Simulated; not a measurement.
# Mg2Cd2Ca, a composed functional: a self-consistent calculation at fixed positions

Program: an electronic-structure code (development build), plane waves with its own PAW datasets. The cell is a known structure type with other elements put in, at an estimated volume. It was generated, and needn't be a real material.

## Input

Lengths are in Å, energies in eV and positions fractional. Keys for the starting density, mixing and convergence are left out.

```yaml
crystal:
  lattice:
    - [4.20131, 0.0, 0.0]
    - [-2.100655, 3.638444, 0.0]
    - [0.0, 0.0, 6.873653]
  atoms:
    - { symbol: Mg, position: [0.3333, 0.6667, 0.2382] }
    - { symbol: Mg, position: [0.6667, 0.3333, 0.7618] }
    - { symbol: Cd, position: [0.3333, 0.6667, 0.6331] }
    - { symbol: Cd, position: [0.6667, 0.3333, 0.3669] }
    - { symbol: Ca, position: [0.0, 0.0, 0.0] }
kpoints:
  mp_grid: { grid: [5, 5, 3], shift: [0.0, 0.0, 0.0] }
magnetization:
  spin_polarized: false
scf:
  occupations: { method: fermi_dirac }
  lower_state_search: "off"
hamiltonian:
  pseudopotentials: { kind: paw }
  xc: { exchange: { pbe: 0.71, rpbe: 0.29 }, correlation: pbesol }
basis:
  ecutwfc: 420
```

## Result

- Free energy: -22204.1398 eV per cell, -4440.8280 eV per atom (its zero depends on the PAW datasets)
- Energy extrapolated to zero smearing: -22204.1020 eV per cell
- Valence electrons: 70
- k-points at the start of the run: 24
- Spin: not polarised

Electrons near each atom are the smooth valence density's integral over a sphere (radii in Å: Mg 1.40, Cd 1.40, Ca 1.40). The spheres may overlap, only waves up to 11 Å⁻¹ are summed, and the values aren't ionic charges.

| Atom | Electrons |
|---|---|
| Mg 1 | 9.29 |
| Mg 2 | 9.29 |
| Cd 3 | 18.99 |
| Cd 4 | 18.99 |
| Ca 5 | 8.59 |

Long-wave Fourier components of the smooth valence density, as its integral over the cell times exp(-iG·r), in electrons:

| h k l | d, Å | Re | Im |
|---|---|---|---|
| 0 0 1 | 6.874 | -14.6 | 0.00 |
| 1 0 0 | 3.638 | -16.3 | 0.00 |
| 0 1 0 | 3.638 | -16.3 | 0.00 |
| 1 -1 0 | 3.638 | -16.3 | 0.00 |
| 0 0 2 | 3.437 | -11.6 | 0.00 |
| 1 0 1 | 3.216 | 20.2 | 0.00 |
| 1 0 -1 | 3.216 | 9.23 | 0.00 |
| 0 1 1 | 3.216 | 9.23 | 0.00 |
| 0 1 -1 | 3.216 | 20.2 | 0.00 |
| 1 -1 1 | 3.216 | 9.24 | 0.00 |
| 1 -1 -1 | 3.216 | 20.2 | 0.00 |
| 1 0 2 | 2.498 | -9.23 | 0.00 |
| 1 0 -2 | 2.498 | 34.0 | 0.00 |
| 0 1 2 | 2.498 | 34.0 | 0.00 |

This state isn't known to be the ground state.
